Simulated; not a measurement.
# F2Zn2O8, PBE: a self-consistent calculation at fixed positions

Program: an electronic-structure code (development build), plane waves with its own PAW datasets. The cell is a known structure type with other elements put in, at an estimated volume. It was generated, and needn't be a real material.

## Input

Lengths are in Å, energies in eV and positions fractional. Keys for the starting density, mixing and convergence are left out.

```yaml
crystal:
  lattice:
    - [4.600962, 0.0, 0.0]
    - [0.0, 5.610243, 0.0]
    - [-0.051889, 0.0, 4.83384]
  atoms:
    - { symbol: F, position: [0.0, 0.18258, 0.25] }
    - { symbol: F, position: [0.0, 0.81742, 0.75] }
    - { symbol: Zn, position: [0.5, 0.684, 0.25] }
    - { symbol: Zn, position: [0.5, 0.316, 0.75] }
    - { symbol: O, position: [0.2169, 0.1051, 0.9363] }
    - { symbol: O, position: [0.7831, 0.1051, 0.5637] }
    - { symbol: O, position: [0.7831, 0.8949, 0.0637] }
    - { symbol: O, position: [0.2169, 0.8949, 0.4363] }
    - { symbol: O, position: [0.2565, 0.3777, 0.3996] }
    - { symbol: O, position: [0.7435, 0.3777, 0.1004] }
    - { symbol: O, position: [0.7435, 0.6223, 0.6004] }
    - { symbol: O, position: [0.2565, 0.6223, 0.8996] }
kpoints:
  mp_grid: { grid: [4, 3, 4], shift: [0.5, 0.5, 0.5] }
magnetization:
  spin_polarized: false
scf:
  occupations: { method: fermi_dirac }
  lower_state_search: "off"
hamiltonian:
  pseudopotentials: { kind: paw }
  xc: pbe
basis:
  ecutwfc: 420
```

## Result

- Free energy: -12754.8153 eV per cell, -1062.9013 eV per atom (its zero depends on the PAW datasets)
- Energy extrapolated to zero smearing: -12754.5686 eV per cell
- Valence electrons: 86
- k-points at the start of the run: 16
- Spin: not polarised

Electrons near each atom are the smooth valence density's integral over a sphere (radii in Å: F 0.96, Zn 1.40, O 0.95). The spheres may overlap, only waves up to 11 Å⁻¹ are summed, and the values aren't ionic charges.

| Atom | Electrons |
|---|---|
| F 1 | 6.42 |
| F 2 | 6.42 |
| Zn 3 | 11.65 |
| Zn 4 | 11.65 |
| O 5 | 5.28 |
| O 6 | 5.28 |
| O 7 | 5.28 |
| O 8 | 5.28 |
| O 9 | 5.33 |
| O 10 | 5.33 |
| O 11 | 5.33 |
| O 12 | 5.33 |

Long-wave Fourier components of the smooth valence density, as its integral over the cell times exp(-iG·r), in electrons:

| h k l | d, Å | Re | Im |
|---|---|---|---|
| 0 1 0 | 5.610 | -1.69 | 0.00 |
| 1 0 0 | 4.601 | -4.20 | 0.00 |
| 0 1 1 | 3.662 | 3.20 | 0.00 |
| 0 1 -1 | 3.662 | -3.20 | 0.00 |
| 1 1 0 | 3.558 | 15.4 | 0.00 |
| 1 -1 0 | 3.558 | 15.4 | 0.00 |
| 1 1 -1 | 2.877 | 22.9 | 0.00 |
| 1 -1 -1 | 2.877 | -22.9 | 0.00 |
| 1 1 1 | 2.854 | -22.5 | 0.00 |
| 1 -1 1 | 2.854 | 22.5 | 0.00 |
| 0 2 0 | 2.805 | -12.7 | 0.00 |
| 0 2 1 | 2.426 | -3.65 | 0.00 |
| 0 2 -1 | 2.426 | 3.65 | 0.00 |
| 0 0 2 | 2.417 | -9.21 | 0.00 |

This state isn't known to be the ground state.
